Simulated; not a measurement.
# Ag2Cd4Au2, PBE: a self-consistent calculation at fixed positions

Program: an electronic-structure code (development build), plane waves with its own PAW datasets. The cell is disordered. It was generated, and needn't be a real material.

## Input

Lengths are in Å, energies in eV and positions fractional. Keys for the starting density, mixing and convergence are left out.

```yaml
crystal:
  lattice:
    - [5.195123, 0.705436, 0.377609]
    - [-0.133472, 5.34563, -0.449301]
    - [-0.309833, -0.205219, 5.763111]
  atoms:
    - { symbol: Ag, position: [0.276534, 0.311057, 0.950956] }
    - { symbol: Ag, position: [0.32397, 0.822308, 0.077708] }
    - { symbol: Cd, position: [0.919813, 0.131293, 0.322098] }
    - { symbol: Cd, position: [0.970482, 0.579538, 0.653828] }
    - { symbol: Cd, position: [0.811518, 0.573447, 0.117133] }
    - { symbol: Cd, position: [0.438987, 0.4402, 0.413437] }
    - { symbol: Au, position: [0.73998, 0.094879, 0.762253] }
    - { symbol: Au, position: [0.299261, 0.932488, 0.586626] }
kpoints:
  mp_grid: { grid: [4, 4, 3], shift: [0.5, 0.5, 0.0] }
magnetization:
  spin_polarized: false
scf:
  occupations: { method: fermi_dirac }
  lower_state_search: "off"
hamiltonian:
  pseudopotentials: { kind: paw }
  xc: pbe
basis:
  ecutwfc: 420
```

## Result

- Free energy: -74497.1712 eV per cell, -9312.1464 eV per atom (its zero depends on the PAW datasets)
- Energy extrapolated to zero smearing: -74497.1339 eV per cell
- Valence electrons: 156
- k-points at the start of the run: 24
- Spin: not polarised

Electrons near each atom are the smooth valence density's integral over a sphere (radii in Å: Ag 1.40, Cd 1.40, Au 1.40). The spheres may overlap, only waves up to 11 Å⁻¹ are summed, and the values aren't ionic charges.

| Atom | Electrons |
|---|---|
| Ag 1 | 18.15 |
| Ag 2 | 18.04 |
| Cd 3 | 18.82 |
| Cd 4 | 18.81 |
| Cd 5 | 18.81 |
| Cd 6 | 18.79 |
| Au 7 | 17.81 |
| Au 8 | 17.89 |

Long-wave Fourier components of the smooth valence density, as its integral over the cell times exp(-iG·r), in electrons:

| h k l | d, Å | Re | Im |
|---|---|---|---|
| 0 0 1 | 5.733 | -1.76 | -0.13 |
| 0 1 0 | 5.299 | -5.97 | -5.94 |
| 1 0 0 | 5.227 | 6.58 | -9.09 |
| 0 1 -1 | 4.147 | -5.28 | -6.20 |
| 1 1 0 | 3.934 | 4.82 | -5.60 |
| 1 0 1 | 3.914 | -0.35 | 0.96 |
| 1 0 -1 | 3.813 | -4.64 | -5.25 |
| 0 1 1 | 3.678 | -3.82 | 13.1 |
| 1 -1 0 | 3.539 | -9.42 | -5.81 |
| 1 1 -1 | 3.354 | 1.00 | 14.7 |
| 1 -1 1 | 3.152 | 4.97 | -21.3 |
| 1 1 1 | 3.144 | -38.7 | -28.0 |
| 1 -1 -1 | 2.888 | -3.74 | 19.9 |
| 0 0 2 | 2.866 | 5.57 | -14.6 |

This state isn't known to be the ground state.
